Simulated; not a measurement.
# Sc6CoPd2, PBE: a self-consistent calculation at fixed positions

Program: an electronic-structure code (development build), plane waves with its own PAW datasets. The cell is a known structure type with other elements put in, at an estimated volume. It was generated, and needn't be a real material.

## Input

Lengths are in Å, energies in eV and positions fractional. Keys for the starting density, mixing and convergence are left out.

```yaml
crystal:
  lattice:
    - [3.623885, 6.276749, 0.0]
    - [-3.623885, 6.276749, 0.0]
    - [0.0, 0.0, 3.60407]
  atoms:
    - { symbol: Sc, position: [0.242, 0.758, 0.0] }
    - { symbol: Sc, position: [0.758, 0.0, 0.0] }
    - { symbol: Sc, position: [0.0, 0.242, 0.0] }
    - { symbol: Sc, position: [0.6068, 0.3932, 0.5] }
    - { symbol: Sc, position: [0.3932, 0.0, 0.5] }
    - { symbol: Sc, position: [0.0, 0.6068, 0.5] }
    - { symbol: Co, position: [0.0, 0.0, 0.5] }
    - { symbol: Pd, position: [0.3333, 0.3334, 0.0] }
    - { symbol: Pd, position: [0.6667, 0.6666, 0.0] }
kpoints:
  mp_grid: { grid: [3, 3, 5], shift: [0.0, 0.0, 0.5] }
magnetization:
  spin_polarized: false
scf:
  occupations: { method: fermi_dirac, width: 0.0205 }
  lower_state_search: "off"
hamiltonian:
  pseudopotentials: { kind: paw }
  xc: pbe
basis:
  ecutwfc: 420
```

## Result

- Free energy: -31890.2632 eV per cell, -3543.3626 eV per atom (its zero depends on the PAW datasets)
- Energy extrapolated to zero smearing: -31890.2512 eV per cell
- Valence electrons: 119
- k-points at the start of the run: 12
- Spin: not polarised

Electrons near each atom are the smooth valence density's integral over a sphere (radii in Å: Sc 1.40, Co 1.39, Pd 1.40). The spheres may overlap, only waves up to 11 Å⁻¹ are summed, and the values aren't ionic charges.

| Atom | Electrons |
|---|---|
| Sc 1 | 9.82 |
| Sc 2 | 9.82 |
| Sc 3 | 9.82 |
| Sc 4 | 9.57 |
| Sc 5 | 9.57 |
| Sc 6 | 9.57 |
| Co 7 | 17.05 |
| Pd 8 | 17.41 |
| Pd 9 | 17.41 |

Long-wave Fourier components of the smooth valence density, as its integral over the cell times exp(-iG·r), in electrons:

| h k l | d, Å | Re | Im |
|---|---|---|---|
| 0 1 0 | 6.277 | 4.70 | 0.00 |
| 1 1 0 | 6.277 | 4.72 | 0.00 |
| 1 0 0 | 6.277 | 4.72 | 0.00 |
| 1 2 0 | 3.624 | 24.0 | -2.39 |
| 1 -1 0 | 3.624 | 24.0 | -2.39 |
| 2 1 0 | 3.624 | 24.0 | 2.39 |
| 0 0 1 | 3.604 | 12.9 | 0.00 |
| 0 2 0 | 3.138 | 3.87 | 0.00 |
| 2 2 0 | 3.138 | 3.85 | 0.00 |
| 2 0 0 | 3.138 | 3.85 | 0.00 |
| 0 1 1 | 3.126 | -14.1 | 0.00 |
| 0 1 -1 | 3.126 | -14.1 | 0.00 |
| 1 1 1 | 3.126 | -14.1 | 0.00 |
| 1 1 -1 | 3.126 | -14.1 | 0.00 |

This state isn't known to be the ground state.
